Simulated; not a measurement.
# Sn2K4Cl12, a composed functional: a self-consistent calculation at fixed positions

Program: an electronic-structure code (development build), plane waves with its own PAW datasets. The cell is a slab in vacuum. It was generated, and needn't be a real material.

## Input

Lengths are in Å, energies in eV and positions fractional. Keys for the starting density, mixing and convergence are left out.

```yaml
crystal:
  lattice:
    - [7.097311, 0.0, 0.0]
    - [3.556002, -6.13013, 0.0]
    - [0.0, 0.0, 20.875007]
  atoms:
    - { symbol: Sn, position: [0.004482, 0.095177, 0.031691] }
    - { symbol: Sn, position: [0.352028, 0.347947, 0.319183] }
    - { symbol: K, position: [0.372782, 0.404718, 0.095164] }
    - { symbol: K, position: [0.672741, 0.713673, 0.396371] }
    - { symbol: K, position: [0.997778, 0.083857, 0.245759] }
    - { symbol: K, position: [0.332728, 0.402834, 0.54197] }
    - { symbol: Cl, position: [0.556089, 0.513515, 0.262023] }
    - { symbol: Cl, position: [0.84232, 0.889145, 0.535643] }
    - { symbol: Cl, position: [0.331711, 0.893808, 0.095708] }
    - { symbol: Cl, position: [0.673003, 0.246313, 0.396013] }
    - { symbol: Cl, position: [0.851641, 0.888809, 0.101881] }
    - { symbol: Cl, position: [0.153122, 0.25874, 0.391695] }
    - { symbol: Cl, position: [0.99607, 0.555093, 0.26068] }
    - { symbol: Cl, position: [0.32655, 0.919032, 0.542024] }
    - { symbol: Cl, position: [0.856543, 0.359227, 0.098912] }
    - { symbol: Cl, position: [0.227662, 0.692197, 0.402504] }
    - { symbol: Cl, position: [0.54395, 0.059113, 0.260081] }
    - { symbol: Cl, position: [0.822802, 0.36169, 0.529225] }
kpoints:
  mp_grid: { grid: [3, 3, 1], shift: [0.5, 0.0, 0.0] }
magnetization:
  spin_polarized: false
scf:
  occupations: { method: gaussian, width: 0.0244 }
  lower_state_search: "off"
hamiltonian:
  pseudopotentials: { kind: paw }
  xc: { exchange: slater, correlation: none }
basis:
  ecutwfc: 420
```

## Result

- Free energy: -29429.4971 eV per cell, -1634.9721 eV per atom (its zero depends on the PAW datasets)
- Energy extrapolated to zero smearing: -29429.4930 eV per cell
- Valence electrons: 148
- k-points at the start of the run: 5
- Spin: not polarised

Electrons near each atom are the smooth valence density's integral over a sphere (radii in Å: Sn 1.40, K 1.40, Cl 1.28). The spheres may overlap, only waves up to 11 Å⁻¹ are summed, and the values aren't ionic charges.

| Atom | Electrons |
|---|---|
| Sn 1 | 12.41 |
| Sn 2 | 12.37 |
| K 3 | 7.75 |
| K 4 | 7.77 |
| K 5 | 7.76 |
| K 6 | 7.75 |
| Cl 7 | 6.12 |
| Cl 8 | 5.88 |
| Cl 9 | 6.15 |
| Cl 10 | 6.08 |
| Cl 11 | 6.09 |
| Cl 12 | 6.15 |
| Cl 13 | 6.11 |
| Cl 14 | 5.88 |
| Cl 15 | 6.31 |
| Cl 16 | 6.05 |
| Cl 17 | 6.26 |
| Cl 18 | 5.89 |

Long-wave Fourier components of the smooth valence density, as its integral over the cell times exp(-iG·r), in electrons:

| h k l | d, Å | Re | Im |
|---|---|---|---|
| 0 0 1 | 20.875 | -21.7 | -72.7 |
| 0 0 2 | 10.438 | 17.8 | -5.06 |
| 0 0 3 | 6.958 | 7.73 | -10.6 |
| 1 1 0 | 6.146 | 11.7 | 4.59 |
| 1 0 0 | 6.139 | 3.60 | -6.98 |
| 0 1 0 | 6.130 | -1.15 | -21.7 |
| 1 1 1 | 5.895 | 19.4 | -11.9 |
| 1 1 -1 | 5.895 | 5.74 | -9.22 |
| 1 0 1 | 5.890 | 12.9 | 5.73 |
| 1 0 -1 | 5.890 | 19.6 | -0.12 |
| 0 1 1 | 5.882 | 2.59 | 4.02 |
| 0 1 -1 | 5.882 | 29.1 | -9.05 |
| 1 1 2 | 5.296 | 5.45 | -21.0 |
| 1 1 -2 | 5.296 | 18.1 | -0.26 |

This state isn't known to be the ground state.
